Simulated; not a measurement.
# Zn3Y, PBE: a self-consistent calculation at fixed positions

Program: an electronic-structure code (development build), plane waves with its own PAW datasets. The cell is a known structure type with other elements put in, then strained and with its atoms displaced. It was generated, and needn't be a real material.

## Input

Lengths are in Å, energies in eV and positions fractional. Keys for the starting density, mixing and convergence are left out.

```yaml
crystal:
  lattice:
    - [0.001514, 3.307097, 3.303082]
    - [3.303871, -0.000633, 3.30523]
    - [3.284121, 3.289495, 0.019116]
  atoms:
    - { symbol: Zn, position: [0.215535, 0.354939, 0.226359] }
    - { symbol: Zn, position: [0.751726, 0.739713, 0.776147] }
    - { symbol: "Y", position: [0.109937, 0.005294, 0.919134] }
    - { symbol: Zn, position: [0.452283, 0.568659, 0.511452] }
kpoints:
  mp_grid: { grid: [5, 5, 5], shift: [0.5, 0.0, 0.0] }
magnetization:
  spin_polarized: false
scf:
  occupations: { method: fermi_dirac }
  lower_state_search: "off"
hamiltonian:
  pseudopotentials: { kind: paw }
  xc: pbe
basis:
  ecutwfc: 420
```

## Result

- Free energy: -13805.6256 eV per cell, -3451.4064 eV per atom (its zero depends on the PAW datasets)
- Energy extrapolated to zero smearing: -13805.6019 eV per cell
- Valence electrons: 47
- k-points at the start of the run: 63
- Spin: not polarised

Electrons near each atom are the smooth valence density's integral over a sphere (radii in Å: Zn 1.40, Y 1.40). The spheres may overlap, only waves up to 11 Å⁻¹ are summed, and the values aren't ionic charges.

| Atom | Electrons |
|---|---|
| Zn 1 | 11.41 |
| Zn 2 | 11.44 |
| Y 3 | 9.16 |
| Zn 4 | 11.28 |

Long-wave Fourier components of the smooth valence density, as its integral over the cell times exp(-iG·r), in electrons:

| h k l | d, Å | Re | Im |
|---|---|---|---|
| 0 1 0 | 3.814 | -8.32 | 5.74 |
| 1 1 1 | 3.813 | -1.04 | 0.14 |
| 1 0 0 | 3.811 | -1.82 | -6.89 |
| 0 0 1 | 3.784 | -0.70 | 3.92 |
| 1 0 1 | 3.299 | -2.66 | -0.71 |
| 1 1 0 | 3.295 | -3.73 | -1.71 |
| 0 1 1 | 3.293 | -3.65 | 3.66 |
| 2 1 1 | 2.337 | 23.7 | -3.64 |
| 1 -1 0 | 2.337 | 19.9 | 7.57 |
| 1 2 1 | 2.337 | 20.6 | -11.3 |
| 0 1 -1 | 2.325 | 21.7 | -7.91 |
| 1 1 2 | 2.324 | 24.3 | -3.87 |
| 1 0 -1 | 2.322 | 22.1 | 0.78 |
| 2 0 1 | 1.993 | -8.22 | -6.29 |

This state isn't known to be the ground state.
